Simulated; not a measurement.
# Cd4P6Cl2, a composed functional: a self-consistent calculation at fixed positions

Program: an electronic-structure code (development build), plane waves with its own PAW datasets. The cell is strained, with displaced atoms. It was generated, and needn't be a real material.

## Input

Lengths are in Å, energies in eV and positions fractional. Keys for the starting density, mixing and convergence are left out.

```yaml
crystal:
  lattice:
    - [4.074695, 4.581477, -0.005552]
    - [4.05772, -4.566419, 0.043148]
    - [1.409499, 0.042897, -7.526612]
  atoms:
    - { symbol: Cd, position: [0.147127, 0.839211, 0.014106] }
    - { symbol: Cd, position: [0.857055, 0.211153, 0.485939] }
    - { symbol: Cd, position: [0.645659, 0.37468, 0.897897] }
    - { symbol: Cd, position: [0.357354, 0.617144, 0.408433] }
    - { symbol: P, position: [0.172017, 0.103575, 0.694146] }
    - { symbol: P, position: [0.065628, 0.176883, 0.196518] }
    - { symbol: P, position: [0.018433, 0.464595, 0.950685] }
    - { symbol: P, position: [0.44659, 0.001215, 0.437515] }
    - { symbol: P, position: [0.40752, 0.303575, 0.210839] }
    - { symbol: P, position: [0.308719, 0.366727, 0.739492] }
    - { symbol: Cl, position: [0.60588, 0.884956, 0.998318] }
    - { symbol: Cl, position: [0.917102, 0.589283, 0.506242] }
kpoints:
  mp_grid: { grid: [3, 3, 3], shift: [0.0, 0.5, 0.5] }
magnetization:
  spin_polarized: false
scf:
  occupations: { method: gaussian, width: 0.0752 }
  lower_state_search: "off"
hamiltonian:
  pseudopotentials: { kind: paw }
  xc: { exchange: { rpbe: 0.12, rpw86: 0.88 }, correlation: vwn5 }
basis:
  ecutwfc: 420
```

## Result

- Free energy: -40332.6804 eV per cell, -3361.0567 eV per atom (its zero depends on the PAW datasets)
- Energy extrapolated to zero smearing: -40332.6804 eV per cell
- Valence electrons: 124
- k-points at the start of the run: 14
- Spin: not polarised

Electrons near each atom are the smooth valence density's integral over a sphere (radii in Å: Cd 1.40, P 1.39, Cl 1.28). The spheres may overlap, only waves up to 11 Å⁻¹ are summed, and the values aren't ionic charges.

| Atom | Electrons |
|---|---|
| Cd 1 | 18.73 |
| Cd 2 | 18.86 |
| Cd 3 | 18.84 |
| Cd 4 | 18.81 |
| P 5 | 5.03 |
| P 6 | 4.65 |
| P 7 | 4.55 |
| P 8 | 4.39 |
| P 9 | 4.64 |
| P 10 | 5.15 |
| Cl 11 | 6.21 |
| Cl 12 | 6.32 |

Long-wave Fourier components of the smooth valence density, as its integral over the cell times exp(-iG·r), in electrons:

| h k l | d, Å | Re | Im |
|---|---|---|---|
| 0 0 1 | 7.533 | 0.13 | -2.14 |
| 1 0 0 | 6.027 | 1.21 | -5.84 |
| 0 1 0 | 6.017 | -11.4 | -8.90 |
| 1 0 1 | 5.071 | -15.6 | -2.81 |
| 0 1 1 | 5.025 | 19.5 | 6.65 |
| 1 -1 0 | 4.574 | -17.5 | -1.69 |
| 0 1 -1 | 4.433 | -3.70 | 14.0 |
| 1 0 -1 | 4.410 | 9.59 | -3.17 |
| 1 1 0 | 4.000 | 43.6 | -6.24 |
| 1 -1 1 | 3.928 | 21.7 | -39.6 |
| 1 -1 -1 | 3.891 | -12.6 | -42.6 |
| 1 1 1 | 3.829 | 2.64 | 1.69 |
| 0 0 2 | 3.766 | 44.7 | 26.8 |
| 1 0 2 | 3.420 | 5.24 | -10.4 |

This state isn't known to be the ground state.
